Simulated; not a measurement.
# Na4S6Ge2, PBE: a self-consistent calculation at fixed positions

Program: an electronic-structure code (development build), plane waves with its own PAW datasets. The cell is disordered. It was generated, and needn't be a real material.

## Input

Lengths are in Å, energies in eV and positions fractional. Keys for the starting density, mixing and convergence are left out.

```yaml
crystal:
  lattice:
    - [7.091549, 1.181088, -0.37922]
    - [-1.688948, 5.776153, -0.203176]
    - [0.136544, 0.345578, 5.929222]
  atoms:
    - { symbol: Na, position: [0.385524, 0.755625, 0.724911] }
    - { symbol: Na, position: [0.775264, 0.078715, 0.822468] }
    - { symbol: Na, position: [0.043063, 0.050887, 0.389918] }
    - { symbol: Na, position: [0.542315, 0.412077, 0.10098] }
    - { symbol: S, position: [0.153225, 0.445183, 0.13122] }
    - { symbol: S, position: [0.222028, 0.089343, 0.964553] }
    - { symbol: S, position: [0.668963, 0.484195, 0.614991] }
    - { symbol: S, position: [0.102625, 0.381544, 0.729285] }
    - { symbol: S, position: [0.384231, 0.219728, 0.617145] }
    - { symbol: S, position: [0.961856, 0.579717, 0.420282] }
    - { symbol: Ge, position: [0.898771, 0.636875, 0.926016] }
    - { symbol: Ge, position: [0.359947, 0.807922, 0.228238] }
kpoints:
  mp_grid: { grid: [3, 3, 3], shift: [0.0, 0.5, 0.0] }
magnetization:
  spin_polarized: false
scf:
  occupations: { method: fermi_dirac }
  lower_state_search: "off"
hamiltonian:
  pseudopotentials: { kind: paw }
  xc: pbe
basis:
  ecutwfc: 420
```

## Result

- Free energy: -19947.2585 eV per cell, -1662.2715 eV per atom (its zero depends on the PAW datasets)
- Energy extrapolated to zero smearing: -19947.1693 eV per cell
- Valence electrons: 100
- k-points at the start of the run: 14
- Spin: not polarised

Electrons near each atom are the smooth valence density's integral over a sphere (radii in Å: Na 1.40, S 1.32, Ge 1.40). The spheres may overlap, only waves up to 11 Å⁻¹ are summed, and the values aren't ionic charges.

| Atom | Electrons |
|---|---|
| Na 1 | 8.34 |
| Na 2 | 8.24 |
| Na 3 | 8.31 |
| Na 4 | 8.26 |
| S 5 | 5.37 |
| S 6 | 5.32 |
| S 7 | 5.25 |
| S 8 | 5.38 |
| S 9 | 5.23 |
| S 10 | 5.23 |
| Ge 11 | 12.71 |
| Ge 12 | 12.66 |

Long-wave Fourier components of the smooth valence density, as its integral over the cell times exp(-iG·r), in electrons:

| h k l | d, Å | Re | Im |
|---|---|---|---|
| 1 0 0 | 7.148 | 3.79 | -9.91 |
| 0 1 0 | 5.979 | -7.84 | 8.20 |
| 0 0 1 | 5.939 | 11.2 | 5.02 |
| 1 -1 0 | 4.875 | -5.09 | -6.00 |
| 1 0 -1 | 4.611 | 12.6 | 1.71 |
| 1 0 1 | 4.527 | -13.6 | 7.54 |
| 1 1 0 | 4.343 | 3.58 | -11.2 |
| 0 1 1 | 4.242 | -2.50 | 2.29 |
| 0 1 -1 | 4.186 | -11.7 | 5.71 |
| 1 -1 -1 | 3.813 | 1.00 | -4.41 |
| 1 -1 1 | 3.725 | -5.47 | -6.37 |
| 2 0 0 | 3.574 | 5.84 | 16.9 |
| 1 1 -1 | 3.509 | 2.21 | 16.4 |
| 1 1 1 | 3.503 | -13.4 | -2.56 |

This state isn't known to be the ground state.
